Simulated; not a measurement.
# H8Na2Si2, BLYP: a self-consistent calculation at fixed positions

Program: an electronic-structure code (development build), plane waves with its own PAW datasets. The cell is a known structure type with other elements put in, at an estimated volume. It was generated, and needn't be a real material.

## Input

Lengths are in Å, energies in eV and positions fractional. Keys for the starting density, mixing and convergence are left out.

```yaml
crystal:
  lattice:
    - [3.43126, 3.154534, 0.0]
    - [3.43126, -3.154534, 0.0]
    - [0.0, 0.0, -6.883721]
  atoms:
    - { symbol: H, position: [0.1744, 0.1998, 0.75] }
    - { symbol: H, position: [0.8256, 0.8002, 0.25] }
    - { symbol: H, position: [0.1998, 0.1744, 0.25] }
    - { symbol: H, position: [0.8002, 0.8256, 0.75] }
    - { symbol: H, position: [0.6911, 0.3089, 0.572] }
    - { symbol: H, position: [0.3089, 0.6911, 0.072] }
    - { symbol: H, position: [0.3089, 0.6911, 0.428] }
    - { symbol: H, position: [0.6911, 0.3089, 0.928] }
    - { symbol: Na, position: [0.3534, 0.6466, 0.75] }
    - { symbol: Na, position: [0.6466, 0.3534, 0.25] }
    - { symbol: Si, position: [0.839, 0.161, 0.75] }
    - { symbol: Si, position: [0.161, 0.839, 0.25] }
kpoints:
  mp_grid: { grid: [4, 4, 3], shift: [0.5, 0.5, 0.0] }
magnetization:
  spin_polarized: false
scf:
  occupations: { method: fermi_dirac, width: 0.0504 }
  lower_state_search: "off"
hamiltonian:
  pseudopotentials: { kind: paw }
  xc: blyp
basis:
  ecutwfc: 420
```

## Result

- Free energy: -4382.6425 eV per cell, -365.2202 eV per atom (its zero depends on the PAW datasets)
- Energy extrapolated to zero smearing: -4382.6188 eV per cell
- Valence electrons: 34
- k-points at the start of the run: 12
- Spin: not polarised

Electrons near each atom are the smooth valence density's integral over a sphere (radii in Å: H 0.66, Na 1.40, Si 1.40). The spheres may overlap, only waves up to 11 Å⁻¹ are summed, and the values aren't ionic charges.

| Atom | Electrons |
|---|---|
| H 1 | 0.69 |
| H 2 | 0.69 |
| H 3 | 0.69 |
| H 4 | 0.69 |
| H 5 | 0.72 |
| H 6 | 0.72 |
| H 7 | 0.72 |
| H 8 | 0.72 |
| Na 9 | 8.28 |
| Na 10 | 8.28 |
| Si 11 | 3.76 |
| Si 12 | 3.76 |

Long-wave Fourier components of the smooth valence density, as its integral over the cell times exp(-iG·r), in electrons:

| h k l | d, Å | Re | Im |
|---|---|---|---|
| 0 1 0 | 4.644 | -6.78 | 0.00 |
| 1 0 0 | 4.644 | -6.78 | 0.00 |
| 0 1 1 | 3.850 | -7.06 | 0.00 |
| 0 1 -1 | 3.850 | 7.06 | 0.00 |
| 1 0 1 | 3.850 | 7.06 | 0.00 |
| 1 0 -1 | 3.850 | -7.06 | 0.00 |
| 0 0 2 | 3.442 | -18.1 | 0.00 |
| 1 1 0 | 3.431 | 17.7 | 0.00 |
| 1 -1 0 | 3.155 | -3.91 | 0.00 |
| 1 -1 1 | 2.868 | -13.8 | 0.00 |
| 1 -1 -1 | 2.868 | 13.8 | 0.00 |
| 0 1 2 | 2.765 | 5.19 | 0.00 |
| 0 1 -2 | 2.765 | 5.19 | 0.00 |
| 1 0 2 | 2.765 | 5.19 | 0.00 |

This state isn't known to be the ground state.
